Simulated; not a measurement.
# Na2Ir2Hg, revPBE: a self-consistent calculation at fixed positions

Program: an electronic-structure code (development build), plane waves with its own PAW datasets. The cell is a known structure type with other elements put in, at an estimated volume. It was generated, and needn't be a real material.

## Input

Lengths are in Å, energies in eV and positions fractional. Keys for the starting density, mixing and convergence are left out.

```yaml
crystal:
  lattice:
    - [0.0, 3.63913685, 0.0]
    - [3.63913685, 0.0, 0.0]
    - [1.81956893, 1.81956893, -7.08674088]
  atoms:
    - { symbol: Na, position: [0.325, 0.325, 0.35] }
    - { symbol: Na, position: [0.675, 0.675, 0.65] }
    - { symbol: Ir, position: [0.147, 0.147, 0.706], spin: 1, spin_axis: [0.24059, 0.92948, -0.27961] }
    - { symbol: Ir, position: [0.853, 0.853, 0.294], spin: 1, spin_axis: [0.38383, -0.59522, -0.70597] }
    - { symbol: Hg, position: [0.0, 0.0, 0.0] }
kpoints:
  mp_grid: { grid: [5, 5, 3], shift: [0.5, 0.5, 0.5] }
magnetization:
  noncollinear: true
  spin_orbit: false
scf:
  occupations: { method: methfessel_paxton, width: 0.0342 }
hamiltonian:
  pseudopotentials: { kind: paw }
  xc: revpbe
basis:
  ecutwfc: 420
```

## Result

- Free energy: -40677.7585 eV per cell, -8135.5517 eV per atom (its zero depends on the PAW datasets)
- Energy extrapolated to zero smearing: -40677.7585 eV per cell
- Valence electrons: 72
- k-points at the start of the run: 24
- Spin: spinor wavefunctions
- Total spin moment of the cell: about (0.3, 0.1, -0.4) μB

Electrons near each atom are the smooth valence density's integral over a sphere (radii in Å: Na 1.40, Ir 1.40, Hg 1.40). The spheres may overlap, only waves up to 11 Å⁻¹ are summed, and the values aren't ionic charges. The spin moments are the program's own, under a smooth weight round each atom that overlaps its neighbours', so an atom can show some of a neighbour's spin and they needn't add up to the total.

| Atom | Electrons | Spin moment (x, y, z), μB |
|---|---|---|
| Na 1 | 8.86 | 0.00, 0.00, 0.00 |
| Na 2 | 8.86 | 0.00, 0.00, 0.00 |
| Ir 3 | 16.43 | 0.11, 0.06, -0.17 |
| Ir 4 | 16.43 | 0.11, 0.06, -0.17 |
| Hg 5 | 19.84 | 0.03, 0.02, -0.05 |

Long-wave Fourier components of the smooth valence density, as its integral over the cell times exp(-iG·r), in electrons:

| h k l | d, Å | Re | Im |
|---|---|---|---|
| 0 0 1 | 7.087 | -0.06 | 0.00 |
| 0 0 2 | 3.543 | -10.1 | 0.00 |
| 0 1 0 | 3.525 | 21.5 | 0.00 |
| 0 1 1 | 3.525 | 21.5 | 0.00 |
| 1 0 0 | 3.525 | 21.5 | 0.00 |
| 1 0 1 | 3.525 | 21.5 | 0.00 |
| 0 1 2 | 2.883 | 7.09 | 0.00 |
| 0 1 -1 | 2.883 | 7.09 | 0.00 |
| 1 0 2 | 2.883 | 7.09 | 0.00 |
| 1 0 -1 | 2.883 | 7.09 | 0.00 |
| 1 -1 0 | 2.573 | 39.9 | 0.00 |
| 1 1 1 | 2.573 | 39.9 | 0.00 |
| 1 -1 -1 | 2.419 | -1.14 | 0.00 |
| 1 1 0 | 2.419 | -1.13 | 0.00 |

This state isn't known to be the ground state.
